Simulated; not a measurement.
# F6KCr2Tl, r2SCAN: a self-consistent calculation at fixed positions

Program: an electronic-structure code (development build), plane waves with its own PAW datasets. The cell is a known structure type with other elements put in, at an estimated volume. It was generated, and needn't be a real material.

## Input

Lengths are in Å, energies in eV and positions fractional. Keys for the starting density, mixing and convergence are left out.

```yaml
crystal:
  lattice:
    - [0.0, 4.11123, 4.11123]
    - [4.11123, 0.0, 4.11123]
    - [4.11123, 4.11123, 0.0]
  atoms:
    - { symbol: F, position: [0.765, 0.235, 0.235] }
    - { symbol: F, position: [0.235, 0.765, 0.235] }
    - { symbol: F, position: [0.235, 0.765, 0.765] }
    - { symbol: F, position: [0.765, 0.235, 0.765] }
    - { symbol: F, position: [0.235, 0.235, 0.765] }
    - { symbol: F, position: [0.765, 0.765, 0.235] }
    - { symbol: K, position: [0.5, 0.5, 0.5] }
    - { symbol: Cr, position: [0.25, 0.25, 0.25] }
    - { symbol: Cr, position: [0.75, 0.75, 0.75] }
    - { symbol: Tl, position: [0.0, 0.0, 0.0] }
kpoints:
  mp_grid: { grid: [4, 4, 4], shift: [0.0, 0.0, 0.0] }
magnetization:
  spin_polarized: false
scf:
  occupations: { method: fermi_dirac, width: 0.0699 }
  lower_state_search: "off"
hamiltonian:
  pseudopotentials: { kind: paw }
  xc: r2scan
basis:
  ecutwfc: 500
```

## Result

- Free energy: -24609.5336 eV per cell, -2460.9534 eV per atom (its zero depends on the PAW datasets)
- Energy extrapolated to zero smearing: -24609.4090 eV per cell
- Valence electrons: 92
- k-points at the start of the run: 8
- Spin: not polarised

Electrons near each atom are the smooth valence density's integral over a sphere (radii in Å: F 0.96, K 1.40, Cr 1.40, Tl 1.40). The spheres may overlap, only waves up to 11 Å⁻¹ are summed, and the values aren't ionic charges.

| Atom | Electrons |
|---|---|
| F 1 | 6.81 |
| F 2 | 6.81 |
| F 3 | 6.81 |
| F 4 | 6.81 |
| F 5 | 6.81 |
| F 6 | 6.81 |
| K 7 | 8.42 |
| Cr 8 | 12.53 |
| Cr 9 | 12.53 |
| Tl 10 | 12.60 |

Long-wave Fourier components of the smooth valence density, as its integral over the cell times exp(-iG·r), in electrons:

| h k l | d, Å | Re | Im |
|---|---|---|---|
| 0 0 1 | 4.747 | 6.32 | 0.00 |
| 0 1 0 | 4.747 | 6.32 | 0.00 |
| 1 0 0 | 4.747 | 6.32 | 0.00 |
| 1 1 1 | 4.747 | 6.32 | 0.00 |
| 0 1 1 | 4.111 | 6.16 | 0.00 |
| 1 0 1 | 4.111 | 6.16 | 0.00 |
| 1 1 0 | 4.111 | 6.16 | 0.00 |
| 0 1 -1 | 2.907 | 19.6 | 0.00 |
| 1 0 -1 | 2.907 | 19.6 | 0.00 |
| 1 1 2 | 2.907 | 19.6 | 0.00 |
| 1 2 1 | 2.907 | 19.6 | 0.00 |
| 1 -1 0 | 2.907 | 19.6 | 0.00 |
| 2 1 1 | 2.907 | 19.6 | 0.00 |
| 0 1 2 | 2.479 | 0.55 | 0.00 |

This state isn't known to be the ground state.
